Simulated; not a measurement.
# Mg3Tb, a composed functional: a self-consistent calculation at fixed positions

Program: an electronic-structure code (development build), plane waves with its own PAW datasets. The cell is disordered. It was generated, and needn't be a real material.

## Input

Lengths are in Å, energies in eV and positions fractional. Keys for the starting density, mixing and convergence are left out.

```yaml
crystal:
  lattice:
    - [4.953263, -1.280069, 0.003038]
    - [-0.654544, 4.033836, 0.774124]
    - [0.27899, -0.423238, 5.730677]
  atoms:
    - { symbol: Mg, position: [0.918972, 0.284344, 0.925726] }
    - { symbol: Tb, position: [0.960054, 0.880161, 0.412982] }
    - { symbol: Mg, position: [0.431267, 0.265799, 0.730088] }
    - { symbol: Mg, position: [0.417426, 0.673886, 0.130357] }
kpoints:
  mp_grid: { grid: [4, 5, 3], shift: [0.0, 0.0, 0.0] }
magnetization:
  spin_polarized: false
scf:
  occupations: { method: fermi_dirac }
  lower_state_search: "off"
hamiltonian:
  pseudopotentials: { kind: paw }
  xc: { exchange: { rpw86: 0.25, b88: 0.75 }, correlation: pbe }
basis:
  ecutwfc: 420
```

## Result

- Free energy: -15760.2291 eV per cell, -3940.0573 eV per atom (its zero depends on the PAW datasets)
- Energy extrapolated to zero smearing: -15759.7695 eV per cell
- Valence electrons: 49
- k-points at the start of the run: 31
- Spin: not polarised

Electrons near each atom are the smooth valence density's integral over a sphere (radii in Å: Mg 1.40, Tb 1.40). The spheres may overlap, only waves up to 11 Å⁻¹ are summed, and the values aren't ionic charges.

| Atom | Electrons |
|---|---|
| Mg 1 | 8.96 |
| Tb 2 | 16.83 |
| Mg 3 | 8.92 |
| Mg 4 | 8.94 |

Long-wave Fourier components of the smooth valence density, as its integral over the cell times exp(-iG·r), in electrons:

| h k l | d, Å | Re | Im |
|---|---|---|---|
| 0 0 1 | 5.680 | -0.93 | -2.10 |
| 1 0 0 | 4.667 | 6.95 | 0.16 |
| 1 0 1 | 3.835 | -8.43 | -7.56 |
| 1 -1 0 | 3.781 | 10.3 | 0.47 |
| 0 1 0 | 3.781 | 3.81 | 0.71 |
| 1 0 -1 | 3.414 | -8.60 | 3.87 |
| 0 1 1 | 3.381 | 8.42 | -12.2 |
| 1 -1 -1 | 3.221 | -20.2 | 19.5 |
| 1 -1 1 | 3.079 | -7.75 | 11.6 |
| 0 1 -1 | 2.957 | -29.2 | -4.33 |
| 0 0 2 | 2.840 | 2.09 | 6.83 |
| 1 0 2 | 2.565 | 5.38 | 26.5 |
| 2 -1 0 | 2.486 | 1.85 | -2.16 |
| 1 1 0 | 2.486 | 10.5 | 4.92 |

This state isn't known to be the ground state.
